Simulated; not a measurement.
# B2LaAu2, r2SCAN: a self-consistent calculation at fixed positions

Program: an electronic-structure code (development build), plane waves with its own PAW datasets. The cell is a known structure type with other elements put in, then strained and with its atoms displaced. It was generated, and needn't be a real material.

## Input

Lengths are in Å, energies in eV and positions fractional. Keys for the starting density, mixing and convergence are left out.

```yaml
crystal:
  lattice:
    - [0.007172, 3.960968, 0.059043]
    - [3.908834, 0.007172, 0.05908]
    - [1.889456, 1.915565, -4.434685]
  atoms:
    - { symbol: B, position: [0.426724, 0.358817, 0.24707] }
    - { symbol: B, position: [0.628969, 0.608946, 0.791145] }
    - { symbol: La, position: [0.97418, 0.007591, 0.012757] }
    - { symbol: Au, position: [0.776202, 0.305526, 0.509784] }
    - { symbol: Au, position: [0.28431, 0.740973, 0.502115] }
kpoints:
  mp_grid: { grid: [5, 5, 4], shift: [0.5, 0.0, 0.5] }
magnetization:
  spin_polarized: false
scf:
  occupations: { method: fermi_dirac, width: 0.0121 }
  lower_state_search: "off"
hamiltonian:
  pseudopotentials: { kind: paw }
  xc: r2scan
basis:
  ecutwfc: 500
```

## Result

- Free energy: -32903.1467 eV per cell, -6580.6293 eV per atom (its zero depends on the PAW datasets)
- Energy extrapolated to zero smearing: -32903.1461 eV per cell
- Valence electrons: 55
- k-points at the start of the run: 50
- Spin: not polarised

Electrons near each atom are the smooth valence density's integral over a sphere (radii in Å: B 1.15, La 1.40, Au 1.40). The spheres may overlap, only waves up to 11 Å⁻¹ are summed, and the values aren't ionic charges.

| Atom | Electrons |
|---|---|
| B 1 | 2.85 |
| B 2 | 2.81 |
| La 3 | 8.48 |
| Au 4 | 18.44 |
| Au 5 | 18.41 |

Long-wave Fourier components of the smooth valence density, as its integral over the cell times exp(-iG·r), in electrons:

| h k l | d, Å | Re | Im |
|---|---|---|---|
| 0 0 1 | 4.491 | -22.8 | 0.50 |
| 1 0 0 | 3.664 | 1.83 | 1.54 |
| 0 1 0 | 3.623 | -2.51 | 0.29 |
| 1 0 1 | 3.584 | 2.94 | 1.17 |
| 0 1 1 | 3.544 | 8.29 | -1.73 |
| 1 1 1 | 2.785 | -14.1 | 7.49 |
| 1 -1 0 | 2.777 | -15.6 | 0.97 |
| 1 0 -1 | 2.423 | 4.17 | 0.41 |
| 1 1 0 | 2.414 | 20.0 | -5.79 |
| 0 1 -1 | 2.412 | 6.75 | -0.06 |
| 1 -1 1 | 2.362 | 20.0 | -1.14 |
| 1 -1 -1 | 2.361 | 20.3 | 0.48 |
| 1 0 2 | 2.354 | 3.61 | -0.49 |
| 0 1 2 | 2.342 | -1.37 | 0.41 |

This state isn't known to be the ground state.
